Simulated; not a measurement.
# HoBRh3, a composed functional: a self-consistent calculation at fixed positions

Program: an electronic-structure code (development build), plane waves with its own PAW datasets. The cell is a known structure type with other elements put in, at an estimated volume. It was generated, and needn't be a real material.

## Input

Lengths are in Å, energies in eV and positions fractional. Keys for the starting density, mixing and convergence are left out.

```yaml
crystal:
  lattice:
    - [4.025636, 0.0, 0.0]
    - [0.0, 4.025636, 0.0]
    - [0.0, 0.0, 4.025636]
  atoms:
    - { symbol: Ho, position: [0.0, 0.0, 0.0] }
    - { symbol: B, position: [0.5, 0.5, 0.5] }
    - { symbol: Rh, position: [0.0, 0.5, 0.5] }
    - { symbol: Rh, position: [0.5, 0.0, 0.5] }
    - { symbol: Rh, position: [0.5, 0.5, 0.0] }
kpoints:
  mp_grid: { grid: [5, 5, 5], shift: [0.0, 0.0, 0.0] }
magnetization:
  spin_polarized: false
scf:
  occupations: { method: fermi_dirac }
  lower_state_search: "off"
hamiltonian:
  pseudopotentials: { kind: paw }
  xc: { exchange: pbe, correlation: lyp }
basis:
  ecutwfc: 420
```

## Result

- Free energy: -30665.2476 eV per cell, -6133.0495 eV per atom (its zero depends on the PAW datasets)
- Energy extrapolated to zero smearing: -30664.8638 eV per cell
- Valence electrons: 75
- k-points at the start of the run: 10
- Spin: not polarised

Electrons near each atom are the smooth valence density's integral over a sphere (radii in Å: Ho 1.40, B 1.15, Rh 1.40). The spheres may overlap, only waves up to 11 Å⁻¹ are summed, and the values aren't ionic charges.

| Atom | Electrons |
|---|---|
| Ho 1 | 19.26 |
| B 2 | 3.91 |
| Rh 3 | 16.76 |
| Rh 4 | 16.76 |
| Rh 5 | 16.76 |

Long-wave Fourier components of the smooth valence density, as its integral over the cell times exp(-iG·r), in electrons:

| h k l | d, Å | Re | Im |
|---|---|---|---|
| 0 0 1 | 4.026 | 1.11 | 0.00 |
| 0 1 0 | 4.026 | 1.11 | 0.00 |
| 1 0 0 | 4.026 | 1.11 | 0.00 |
| 0 1 1 | 2.847 | 4.09 | 0.00 |
| 0 1 -1 | 2.847 | 4.09 | 0.00 |
| 1 0 1 | 2.847 | 4.09 | 0.00 |
| 1 0 -1 | 2.847 | 4.09 | 0.00 |
| 1 1 0 | 2.847 | 4.09 | 0.00 |
| 1 -1 0 | 2.847 | 4.09 | 0.00 |
| 1 1 1 | 2.324 | 34.8 | 0.00 |
| 1 1 -1 | 2.324 | 34.8 | 0.00 |
| 1 -1 1 | 2.324 | 34.8 | 0.00 |
| 1 -1 -1 | 2.324 | 34.8 | 0.00 |
| 0 0 2 | 2.013 | 30.2 | 0.00 |

This state isn't known to be the ground state.
